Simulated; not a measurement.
# O5Co2HfBa, PBEsol +U: a self-consistent calculation at fixed positions

Program: an electronic-structure code (development build), plane waves with its own PAW datasets. The cell is a crystal's, with a point defect. It was generated, and needn't be a real material.

## Input

Lengths are in Å, energies in eV and positions fractional. Keys for the starting density, mixing and convergence are left out.

```yaml
crystal:
  lattice:
    - [3.949689, -0.002921, 0.015604]
    - [-0.002899, 3.895261, -0.007703]
    - [0.029676, -0.014764, 7.509841]
  atoms:
    - { symbol: O, position: [0.012485, 0.98781, 0.495468] }
    - { symbol: O, position: [0.529016, 0.985427, 0.185878] }
    - { symbol: Co, position: [0.514065, 0.006055, 0.803522], spin: 3.0 }
    - { symbol: O, position: [0.98656, 0.496025, 0.192635] }
    - { symbol: O, position: [0.974746, 0.497528, 0.802767] }
    - { symbol: Hf, position: [0.509588, 0.483064, 0.99454] }
    - { symbol: Ba, position: [0.501521, 0.502016, 0.482066] }
    - { symbol: Co, position: [0.020454, 0.991962, 0.243462], spin: 3.0 }
    - { symbol: O, position: [0.990164, 0.993769, 0.765189] }
kpoints:
  mp_grid: { grid: [5, 5, 3], shift: [0.0, 0.5, 0.0] }
magnetization:
  spin_polarized: true
scf:
  occupations: { method: fermi_dirac }
hamiltonian:
  pseudopotentials: { kind: paw }
  xc: pbesol
  hubbard:
    projectors: all-electron-ortho-atomic
    sites: [{ species: Co, l: d, u_eff: 4.7 }, { species: O, l: p, u_eff: 0.0 }]
    v: [{ species: [Co, O], l: [d, p], v: 0.52, r_cut: 2.271 }]
basis:
  ecutwfc: 420
```

## Result

- Free energy: -34443.6718 eV per cell, -3827.0746 eV per atom (its zero depends on the PAW datasets)
- Energy extrapolated to zero smearing: -34443.6413 eV per cell
- Valence electrons: 100
- k-points at the start of the run: 38
- Spin: collinear
- Total spin moment of the cell: about 3.6 μB

Electrons near each atom are the smooth valence density's integral over a sphere (radii in Å: O 0.95, Co 1.39, Hf 1.40, Ba 1.40). The spheres may overlap, only waves up to 11 Å⁻¹ are summed, and the values aren't ionic charges. The spin moments are the program's own, from other spheres that don't overlap.

| Atom | Electrons | Spin moment, μB |
|---|---|---|
| O 1 | 5.58 | -0.06 |
| O 2 | 5.63 | 0.01 |
| Co 3 | 17.01 | 1.17 |
| O 4 | 5.64 | 0.04 |
| O 5 | 5.44 | 0.02 |
| Hf 6 | 23.82 | -0.07 |
| Ba 7 | 7.41 | 0.00 |
| Co 8 | 17.06 | 2.23 |
| O 9 | 5.43 | -0.06 |

Long-wave Fourier components of the smooth valence density, as its integral over the cell times exp(-iG·r), in electrons:

| h k l | d, Å | Re | Im |
|---|---|---|---|
| 0 0 1 | 7.510 | 22.6 | -0.66 |
| 1 0 0 | 3.950 | -10.3 | 2.80 |
| 0 1 0 | 3.895 | 8.04 | -1.05 |
| 0 0 2 | 3.755 | -11.1 | 7.43 |
| 1 0 1 | 3.507 | -24.3 | -14.7 |
| 1 0 -1 | 3.484 | -18.8 | 19.8 |
| 0 1 -1 | 3.463 | -16.6 | -1.81 |
| 0 1 1 | 3.452 | -13.7 | -3.14 |
| 1 -1 0 | 2.775 | 14.6 | -4.54 |
| 1 1 0 | 2.771 | 14.9 | 0.90 |
| 1 0 2 | 2.732 | -25.0 | -6.75 |
| 1 0 -2 | 2.711 | -23.9 | 6.37 |
| 0 1 -2 | 2.709 | -36.7 | -4.98 |
| 0 1 2 | 2.698 | -35.2 | 1.17 |

This state isn't known to be the ground state.
